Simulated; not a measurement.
# MgCNi3, PBEsol: a self-consistent calculation at fixed positions

Program: an electronic-structure code (development build), plane waves with its own PAW datasets. The cell is strained, with displaced atoms. It was generated, and needn't be a real material.

## Input

Lengths are in Å, energies in eV and positions fractional. Keys for the starting density, mixing and convergence are left out.

```yaml
crystal:
  lattice:
    - [3.776995, 0.007286, -0.011941]
    - [0.007286, 3.770912, 0.001633]
    - [-0.011941, 0.001633, 3.769615]
  atoms:
    - { symbol: Mg, position: [0.002844, 0.04203, 0.007207] }
    - { symbol: C, position: [0.538915, 0.515028, 0.479179] }
    - { symbol: Ni, position: [0.991584, 0.462593, 0.479344] }
    - { symbol: Ni, position: [0.475572, 0.997467, 0.535868] }
    - { symbol: Ni, position: [0.496546, 0.449556, 0.985278] }
kpoints:
  mp_grid: { grid: [5, 5, 5], shift: [0.0, 0.5, 0.0] }
magnetization:
  spin_polarized: false
scf:
  occupations: { method: fermi_dirac, width: 0.0233 }
  lower_state_search: "off"
hamiltonian:
  pseudopotentials: { kind: paw }
  xc: pbesol
basis:
  ecutwfc: 420
```

## Result

- Free energy: -19573.7563 eV per cell, -3914.7513 eV per atom (its zero depends on the PAW datasets)
- Energy extrapolated to zero smearing: -19573.7525 eV per cell
- Valence electrons: 68
- k-points at the start of the run: 63
- Spin: not polarised

Electrons near each atom are the smooth valence density's integral over a sphere (radii in Å: Mg 1.40, C 1.06, Ni 1.38). The spheres may overlap, only waves up to 11 Å⁻¹ are summed, and the values aren't ionic charges.

| Atom | Electrons |
|---|---|
| Mg 1 | 9.38 |
| C 2 | 4.26 |
| Ni 3 | 18.42 |
| Ni 4 | 18.29 |
| Ni 5 | 18.31 |

Long-wave Fourier components of the smooth valence density, as its integral over the cell times exp(-iG·r), in electrons:

| h k l | d, Å | Re | Im |
|---|---|---|---|
| 1 0 0 | 3.777 | -9.66 | -1.28 |
| 0 1 0 | 3.771 | -9.00 | -9.73 |
| 0 0 1 | 3.770 | -9.43 | 2.07 |
| 1 0 -1 | 2.677 | -5.11 | 6.04 |
| 1 1 0 | 2.674 | -4.51 | -4.19 |
| 0 1 1 | 2.667 | -3.93 | 0.13 |
| 0 1 -1 | 2.665 | -3.70 | -6.55 |
| 1 -1 0 | 2.663 | -4.55 | -1.82 |
| 1 0 1 | 2.660 | -3.86 | -5.39 |
| 1 1 -1 | 2.185 | 36.8 | 8.09 |
| 1 -1 -1 | 2.180 | 35.8 | -1.54 |
| 1 1 1 | 2.177 | 35.8 | 6.98 |
| 1 -1 1 | 2.170 | 37.6 | -2.56 |
| 2 0 0 | 1.889 | 35.7 | 3.79 |

This state isn't known to be the ground state.
